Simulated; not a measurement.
# Ca2Si2K2S8, PBE: a self-consistent calculation at fixed positions

Program: an electronic-structure code (development build), plane waves with its own PAW datasets. The cell is disordered. It was generated, and needn't be a real material.

## Input

Lengths are in Å, energies in eV and positions fractional. Keys for the starting density, mixing and convergence are left out.

```yaml
crystal:
  lattice:
    - [6.468943, -1.742165, -0.402078]
    - [4.297733, 6.712511, -0.374674]
    - [-0.0278, -1.848404, 6.551079]
  atoms:
    - { symbol: Ca, position: [0.939847, 0.96159, 0.248827] }
    - { symbol: Ca, position: [0.97299, 0.039385, 0.77564] }
    - { symbol: Si, position: [0.938098, 0.496234, 0.980701] }
    - { symbol: Si, position: [0.725345, 0.339647, 0.528854] }
    - { symbol: K, position: [0.424776, 0.289166, 0.84875] }
    - { symbol: K, position: [0.979854, 0.597988, 0.464966] }
    - { symbol: S, position: [0.14565, 0.202707, 0.505736] }
    - { symbol: S, position: [0.344261, 0.660561, 0.199088] }
    - { symbol: S, position: [0.688729, 0.416347, 0.193311] }
    - { symbol: S, position: [0.597986, 0.865143, 0.780829] }
    - { symbol: S, position: [0.496774, 0.164101, 0.24734] }
    - { symbol: S, position: [0.179902, 0.693277, 0.873983] }
    - { symbol: S, position: [0.135503, 0.212276, 0.146047] }
    - { symbol: S, position: [0.621072, 0.782761, 0.109005] }
kpoints:
  mp_grid: { grid: [3, 3, 3], shift: [0.0, 0.5, 0.5] }
magnetization:
  spin_polarized: false
scf:
  occupations: { method: fermi_dirac }
  lower_state_search: "off"
hamiltonian:
  pseudopotentials: { kind: paw }
  xc: pbe
basis:
  ecutwfc: 420
```

## Result

- Free energy: -15198.6278 eV per cell, -1085.6163 eV per atom (its zero depends on the PAW datasets)
- Energy extrapolated to zero smearing: -15198.4825 eV per cell
- Valence electrons: 94
- k-points at the start of the run: 14
- Spin: not polarised

Electrons near each atom are the smooth valence density's integral over a sphere (radii in Å: Ca 1.40, Si 1.40, K 1.40, S 1.32). The spheres may overlap, only waves up to 11 Å⁻¹ are summed, and the values aren't ionic charges.

| Atom | Electrons |
|---|---|
| Ca 1 | 8.48 |
| Ca 2 | 8.37 |
| Si 3 | 2.87 |
| Si 4 | 2.89 |
| K 5 | 7.92 |
| K 6 | 7.91 |
| S 7 | 5.20 |
| S 8 | 5.13 |
| S 9 | 5.19 |
| S 10 | 5.06 |
| S 11 | 5.12 |
| S 12 | 5.17 |
| S 13 | 5.23 |
| S 14 | 5.10 |

Long-wave Fourier components of the smooth valence density, as its integral over the cell times exp(-iG·r), in electrons:

| h k l | d, Å | Re | Im |
|---|---|---|---|
| 0 1 0 | 7.271 | 4.48 | -4.75 |
| 0 0 1 | 6.509 | 8.32 | -7.51 |
| 1 0 0 | 6.362 | 10.1 | 0.39 |
| 1 1 0 | 5.787 | 1.60 | 5.23 |
| 0 1 -1 | 5.758 | 1.10 | -0.08 |
| 1 0 1 | 4.799 | -6.71 | -2.41 |
| 1 1 -1 | 4.663 | 7.89 | 2.89 |
| 1 0 -1 | 4.336 | -13.5 | -1.60 |
| 0 1 1 | 4.269 | 3.50 | 4.98 |
| 1 -1 0 | 4.174 | 10.1 | -0.89 |
| 1 1 1 | 4.051 | 0.83 | 0.02 |
| 1 -1 1 | 3.961 | 2.06 | 4.93 |
| 1 2 0 | 3.705 | 5.46 | 1.21 |
| 0 2 -1 | 3.662 | -1.98 | 7.87 |

This state isn't known to be the ground state.
